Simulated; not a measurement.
# As3PMn2, PBEsol: a self-consistent calculation at fixed positions

Program: an electronic-structure code (development build), plane waves with its own PAW datasets. The cell is a crystal's, with a point defect. It was generated, and needn't be a real material.

## Input

Lengths are in Å, energies in eV and positions fractional. Keys for the starting density, mixing and convergence are left out.

```yaml
crystal:
  lattice:
    - [3.610693, -0.009444, -0.001033]
    - [-0.009444, 3.654161, -0.028916]
    - [-0.002116, -0.059224, 7.487248]
  atoms:
    - { symbol: As, position: [0.061295, 0.496829, 0.30592] }
    - { symbol: As, position: [0.507692, 0.993696, 0.682948] }
    - { symbol: As, position: [0.005776, 0.024354, 0.999998] }
    - { symbol: P, position: [0.499848, 0.469636, 0.999173] }
    - { symbol: Mn, position: [0.004892, 0.501131, 0.744728], spin: 4.5, spin_axis: [0.72788, 0.65219, -0.21174] }
    - { symbol: Mn, position: [0.493001, 0.936086, 0.257707], spin: 4.5, spin_axis: [0.16847, 0.39695, -0.90225] }
kpoints:
  mp_grid: { grid: [5, 5, 3], shift: [0.0, 0.5, 0.5] }
magnetization:
  noncollinear: true
  spin_orbit: false
scf:
  occupations: { method: fermi_dirac }
hamiltonian:
  pseudopotentials: { kind: paw }
  xc: pbesol
basis:
  ecutwfc: 420
```

## Result

- Free energy: -22914.8900 eV per cell, -3819.1483 eV per atom (its zero depends on the PAW datasets)
- Energy extrapolated to zero smearing: -22914.8347 eV per cell
- Valence electrons: 80
- k-points at the start of the run: 38
- Spin: spinor wavefunctions
- Total spin moment of the cell: about (3.1, 3.5, -3.7) μB

Electrons near each atom are the smooth valence density's integral over a sphere (radii in Å: As 1.40, P 1.39, Mn 1.40). The spheres may overlap, only waves up to 11 Å⁻¹ are summed, and the values aren't ionic charges. The spin moments are the program's own, under a smooth weight round each atom that overlaps its neighbours', so an atom can show some of a neighbour's spin and they needn't add up to the total.

| Atom | Electrons | Spin moment (x, y, z), μB |
|---|---|---|
| As 1 | 14.15 | -0.03, -0.03, 0.03 |
| As 2 | 14.03 | -0.04, -0.05, 0.05 |
| As 3 | 14.32 | -0.02, -0.02, 0.03 |
| P 4 | 4.72 | -0.02, -0.03, 0.03 |
| Mn 5 | 14.41 | 1.54, 1.78, -1.84 |
| Mn 6 | 14.54 | 1.46, 1.69, -1.75 |

Long-wave Fourier components of the smooth valence density, as its integral over the cell times exp(-iG·r), in electrons:

| h k l | d, Å | Re | Im |
|---|---|---|---|
| 0 0 1 | 7.487 | 6.44 | -0.34 |
| 0 0 2 | 3.743 | -25.6 | -0.75 |
| 0 1 0 | 3.654 | 7.73 | 2.70 |
| 1 0 0 | 3.611 | 7.90 | -4.96 |
| 0 1 -1 | 3.304 | 3.95 | -0.97 |
| 0 1 1 | 3.263 | 11.2 | -3.62 |
| 1 0 -1 | 3.253 | 14.0 | -2.09 |
| 1 0 1 | 3.251 | 5.22 | 3.72 |
| 0 1 -2 | 2.636 | 9.45 | 5.82 |
| 1 0 -2 | 2.600 | 4.87 | -8.01 |
| 1 0 2 | 2.598 | 10.0 | 13.5 |
| 0 1 2 | 2.594 | 9.48 | -16.7 |
| 1 -1 0 | 2.575 | -25.2 | 8.64 |
| 1 1 0 | 2.562 | -25.0 | -1.94 |

This state isn't known to be the ground state.
